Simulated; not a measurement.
# NdGd3As4, PBE: a self-consistent calculation at fixed positions

Program: an electronic-structure code (development build), plane waves with its own PAW datasets. The cell is a crystal's, with a point defect. It was generated, and needn't be a real material.

## Input

Lengths are in Å, energies in eV and positions fractional. Keys for the starting density, mixing and convergence are left out.

```yaml
crystal:
  lattice:
    - [-5.966261, 0.045388, -0.047648]
    - [0.047648, -0.013457, 5.884614]
    - [2.961566, 5.909545, 2.952675]
  atoms:
    - { symbol: Nd, position: [0.982444, 0.986997, 0.998582], spin: 3.0 }
    - { symbol: Gd, position: [0.475197, 0.462312, 0.026531], spin: -7.0 }
    - { symbol: Gd, position: [0.755933, 0.760099, 0.50779], spin: 7.0 }
    - { symbol: Gd, position: [0.27412, 0.24574, 0.516744], spin: -7.0 }
    - { symbol: As, position: [0.764671, 0.219936, 0.484744], spin: 0.0 }
    - { symbol: As, position: [0.22956, 0.734365, 0.482317], spin: 0.0 }
    - { symbol: As, position: [0.004632, 0.493704, 0.977727], spin: 0.0 }
    - { symbol: As, position: [0.496443, 0.987776, 0.984299], spin: 0.0 }
kpoints:
  mp_grid: { grid: [4, 4, 3], shift: [0.0, 0.5, 0.5] }
magnetization:
  spin_polarized: true
scf:
  occupations: { method: methfessel_paxton, width: 0.2945 }
hamiltonian:
  pseudopotentials: { kind: paw }
  xc: pbe
basis:
  ecutwfc: 420
```

## Result

- Free energy: -54763.3176 eV per cell, -6845.4147 eV per atom (its zero depends on the PAW datasets)
- Energy extrapolated to zero smearing: -54763.3423 eV per cell
- Valence electrons: 128
- k-points at the start of the run: 24
- Spin: collinear
- Total spin moment of the cell: about -4.0 μB

Electrons near each atom are the smooth valence density's integral over a sphere (radii in Å: Nd 1.40, Gd 1.40, As 1.40). The spheres may overlap, only waves up to 11 Å⁻¹ are summed, and the values aren't ionic charges. The spin moments are the program's own, from other spheres that don't overlap.

| Atom | Electrons | Spin moment, μB |
|---|---|---|
| Nd 1 | 11.54 | 3.06 |
| Gd 2 | 15.72 | -6.91 |
| Gd 3 | 15.73 | 6.88 |
| Gd 4 | 15.68 | -6.92 |
| As 5 | 14.30 | 0.00 |
| As 6 | 14.20 | -0.01 |
| As 7 | 14.26 | -0.01 |
| As 8 | 14.25 | -0.01 |

Long-wave Fourier components of the smooth valence density, as its integral over the cell times exp(-iG·r), in electrons:

| h k l | d, Å | Re | Im |
|---|---|---|---|
| 0 0 1 | 5.938 | -4.17 | 0.35 |
| 1 0 0 | 5.363 | -2.65 | -1.58 |
| 1 0 -1 | 5.298 | -5.31 | -4.56 |
| 0 1 0 | 5.282 | -1.17 | -1.90 |
| 0 1 1 | 5.263 | -5.47 | -0.34 |
| 1 -1 -1 | 4.223 | -4.44 | 0.18 |
| 1 1 0 | 4.156 | -5.28 | 12.3 |
| 1 -1 0 | 3.464 | -1.50 | 1.64 |
| 1 -1 -2 | 3.419 | 0.13 | 18.5 |
| 1 1 1 | 3.417 | -1.54 | -9.85 |
| 1 1 -1 | 3.393 | -3.60 | 6.81 |
| 1 0 1 | 3.322 | -4.55 | 0.22 |
| 0 1 -1 | 3.291 | -5.75 | -3.19 |
| 0 1 2 | 3.278 | -3.37 | 1.60 |

This state isn't known to be the ground state. An open f shell has many self-consistent states, and a run often ends in a higher one.
